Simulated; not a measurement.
# LuN, r2SCAN: a self-consistent calculation at fixed positions

Program: an electronic-structure code (development build), plane waves with its own PAW datasets. The cell matches entry 9008670 of the Crystallography Open Database, at 0.989 times its volume per atom.

## Input

Lengths are in Å, energies in eV and positions fractional. Keys for the starting density, mixing and convergence are left out.

```yaml
crystal:
  lattice:
    - [0.0, 2.373922, 2.373922]
    - [2.373922, 0.0, 2.373922]
    - [2.373922, 2.373922, 0.0]
  atoms:
    - { symbol: Lu, position: [0.0, 0.0, 0.0] }
    - { symbol: "N", position: [0.5, 0.5, 0.5] }
kpoints:
  mp_grid: { grid: [7, 7, 7], shift: [0.0, 0.0, 0.0] }
magnetization:
  spin_polarized: false
scf:
  occupations: { method: cold, width: 0.105 }
  lower_state_search: "off"
hamiltonian:
  pseudopotentials: { kind: paw }
  xc: r2scan
basis:
  ecutwfc: 500
```

## Result

- Free energy: -15132.6655 eV per cell, -7566.3328 eV per atom (its zero depends on the PAW datasets)
- Energy extrapolated to zero smearing: -15132.6655 eV per cell
- Valence electrons: 30
- k-points at the start of the run: 20
- Spin: not polarised

Electrons near each atom are the smooth valence density's integral over a sphere (radii in Å: Lu 1.40, N 1.02). The spheres may overlap, only waves up to 11 Å⁻¹ are summed, and the values aren't ionic charges.

| Atom | Electrons |
|---|---|
| Lu 1 | 23.13 |
| N 2 | 4.94 |

Long-wave Fourier components of the smooth valence density, as its integral over the cell times exp(-iG·r), in electrons:

| h k l | d, Å | Re | Im |
|---|---|---|---|
| 0 0 1 | 2.741 | 13.0 | 0.00 |
| 0 1 0 | 2.741 | 13.0 | 0.00 |
| 1 0 0 | 2.741 | 13.0 | 0.00 |
| 1 1 1 | 2.741 | 13.0 | 0.00 |
| 0 1 1 | 2.374 | 17.5 | 0.00 |
| 1 0 1 | 2.374 | 17.5 | 0.00 |
| 1 1 0 | 2.374 | 17.5 | 0.00 |
| 1 2 1 | 1.679 | 11.5 | 0.00 |
| 2 1 1 | 1.679 | 11.5 | 0.00 |
| 0 1 -1 | 1.679 | 11.5 | 0.00 |
| 1 0 -1 | 1.679 | 11.5 | 0.00 |
| 1 1 2 | 1.679 | 11.5 | 0.00 |
| 1 -1 0 | 1.679 | 11.5 | 0.00 |
| 0 1 2 | 1.431 | 7.07 | 0.00 |

This state isn't known to be the ground state.
